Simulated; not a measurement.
# Cu5Zr, PBE0: a self-consistent calculation at fixed positions

Program: an electronic-structure code (development build), plane waves with its own PAW datasets. The cell matches entry 1524372 of the Crystallography Open Database, at 1.036 times its volume per atom.

## Input

Lengths are in Å, energies in eV and positions fractional. Keys for the starting density, mixing and convergence are left out.

```yaml
crystal:
  lattice:
    - [0.0, 3.475885, 3.475885]
    - [3.475885, 0.0, 3.475885]
    - [3.475885, 3.475885, 0.0]
  atoms:
    - { symbol: Cu, position: [0.25, 0.25, 0.25], spin: 1.0 }
    - { symbol: Cu, position: [0.625, 0.625, 0.625], spin: -1.0 }
    - { symbol: Cu, position: [0.125, 0.625, 0.625], spin: 1.0 }
    - { symbol: Cu, position: [0.625, 0.625, 0.125], spin: -1.0 }
    - { symbol: Cu, position: [0.625, 0.125, 0.625], spin: 1.0 }
    - { symbol: Zr, position: [0.0, 0.0, 0.0] }
kpoints:
  mp_grid: { grid: [3, 3, 3], shift: [0, 0, 0] }
magnetization:
  spin_polarized: true
scf:
  occupations: { method: fermi_dirac }
hamiltonian:
  pseudopotentials: { kind: paw }
  xc: pbe0
basis:
  ecutwfc: 420
```

## Result

The hybrid ran on the mesh above. Its free energy and density were then corrected to a 5×5×5 mesh, by adding the change that a PBE run showed between the two meshes.

- Free energy: -37307.5827 eV per cell, -6217.9304 eV per atom (its zero depends on the PAW datasets)
- Valence electrons: 107
- k-points at the start of the run: 8
- Spin: collinear
- Total spin moment of the cell: about -0.3 μB

Electrons near each atom are the smooth valence density's integral over a sphere (radii in Å: Cu 1.40, Zr 1.40). The spheres may overlap, only waves up to 11 Å⁻¹ are summed, and the values aren't ionic charges. The spin moments are the program's own, from other spheres that don't overlap.

| Atom | Electrons | Spin moment, μB |
|---|---|---|
| Cu 1 | 18.29 | -0.01 |
| Cu 2 | 18.90 | -0.03 |
| Cu 3 | 18.90 | -0.03 |
| Cu 4 | 18.90 | -0.03 |
| Cu 5 | 18.90 | -0.03 |
| Zr 6 | 9.62 | -0.06 |

Long-wave Fourier components of the smooth valence density, as its integral over the cell times exp(-iG·r), in electrons:

| h k l | d, Å | Re | Im |
|---|---|---|---|
| 0 0 1 | 4.014 | -15.3 | 6.71 |
| 0 1 0 | 4.014 | -15.3 | 6.71 |
| 1 0 0 | 4.014 | -15.3 | 6.71 |
| 1 1 1 | 4.014 | -15.3 | -6.71 |
| 0 1 1 | 3.476 | -8.77 | 0.00 |
| 1 0 1 | 3.476 | -8.77 | 0.00 |
| 1 1 0 | 3.476 | -8.77 | 0.00 |
| 0 1 -1 | 2.458 | 17.6 | 0.00 |
| 1 0 -1 | 2.458 | 17.6 | 0.00 |
| 1 1 2 | 2.458 | 17.5 | 0.00 |
| 1 -1 0 | 2.458 | 17.5 | 0.00 |
| 1 2 1 | 2.458 | 17.6 | 0.00 |
| 2 1 1 | 2.458 | 17.6 | 0.00 |
| 0 1 2 | 2.096 | 20.2 | 28.5 |

This state isn't known to be the ground state.
